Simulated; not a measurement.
# Gd4Pb4Au4, r2SCAN: a self-consistent calculation at fixed positions

Program: an electronic-structure code (development build), plane waves with its own PAW datasets. The cell is a slab in vacuum. It was generated, and needn't be a real material.

## Input

Lengths are in Å, energies in eV and positions fractional. Keys for the starting density, mixing and convergence are left out.

```yaml
crystal:
  lattice:
    - [4.651126, 0.0, 0.0]
    - [2.319406, 4.047791, 0.0]
    - [0.0, 0.0, 26.493711]
  atoms:
    - { symbol: Gd, position: [0.705546, 0.807426, 0.116235] }
    - { symbol: Gd, position: [0.067801, 0.112467, 0.255917] }
    - { symbol: Gd, position: [0.347703, 0.475923, 0.397921] }
    - { symbol: Gd, position: [0.667866, 0.83886, 0.543021] }
    - { symbol: Pb, position: [0.08013, 0.104219, 0.036173] }
    - { symbol: Pb, position: [0.388665, 0.450861, 0.185506] }
    - { symbol: Pb, position: [0.724037, 0.797494, 0.324463] }
    - { symbol: Pb, position: [0.001338, 0.166578, 0.473757] }
    - { symbol: Au, position: [0.401578, 0.444224, 0.066642] }
    - { symbol: Au, position: [0.72778, 0.763177, 0.215116] }
    - { symbol: Au, position: [0.043558, 0.111696, 0.363242] }
    - { symbol: Au, position: [0.361293, 0.480744, 0.510973] }
kpoints:
  mp_grid: { grid: [5, 5, 1], shift: [0.0, 0.5, 0.0] }
magnetization:
  spin_polarized: false
scf:
  occupations: { method: methfessel_paxton, width: 0.016 }
hamiltonian:
  pseudopotentials: { kind: paw }
  xc: r2scan
basis:
  ecutwfc: 500
```

## Result

- Free energy: -137695.3544 eV per cell, -11474.6129 eV per atom (its zero depends on the PAW datasets)
- Energy extrapolated to zero smearing: -137695.3544 eV per cell
- Valence electrons: 204
- k-points at the start of the run: 13
- Spin: not polarised

Electrons near each atom are the smooth valence density's integral over a sphere (radii in Å: Gd 1.40, Pb 1.40, Au 1.40). The spheres may overlap, only waves up to 11 Å⁻¹ are summed, and the values aren't ionic charges.

| Atom | Electrons |
|---|---|
| Gd 1 | 15.96 |
| Gd 2 | 15.97 |
| Gd 3 | 15.95 |
| Gd 4 | 15.94 |
| Pb 5 | 12.06 |
| Pb 6 | 12.27 |
| Pb 7 | 12.26 |
| Pb 8 | 12.25 |
| Au 9 | 17.98 |
| Au 10 | 18.22 |
| Au 11 | 18.15 |
| Au 12 | 18.11 |

Long-wave Fourier components of the smooth valence density, as the integral over the cell of the density times exp(-iG·r), in electrons:

| h k l | d, Å | Re | Im |
|---|---|---|---|
| 0 0 1 | 26.494 | -29.6 | -105 |
| 0 0 2 | 13.247 | 23.3 | -14.5 |
| 0 0 3 | 8.831 | -22.1 | -16.9 |
| 0 0 4 | 6.623 | 16.7 | -26.2 |
| 0 0 5 | 5.299 | -7.47 | 1.42 |
| 0 0 6 | 4.416 | 0.93 | -54.7 |
| 0 1 0 | 4.048 | -1.20 | 3.13 |
| 1 0 0 | 4.036 | -5.69 | -2.74 |
| 1 1 0 | 4.030 | -0.55 | 5.00 |
| 0 1 1 | 4.001 | 2.97 | -0.98 |
| 0 1 -1 | 4.001 | -4.17 | 9.09 |
| 1 0 1 | 3.990 | -1.81 | -1.24 |
| 1 0 -1 | 3.990 | -9.37 | 11.3 |
| 1 1 1 | 3.984 | -10.3 | 3.88 |

This state isn't known to be the ground state. Spin polarisation was switched off, and a magnetic state may lie much lower.
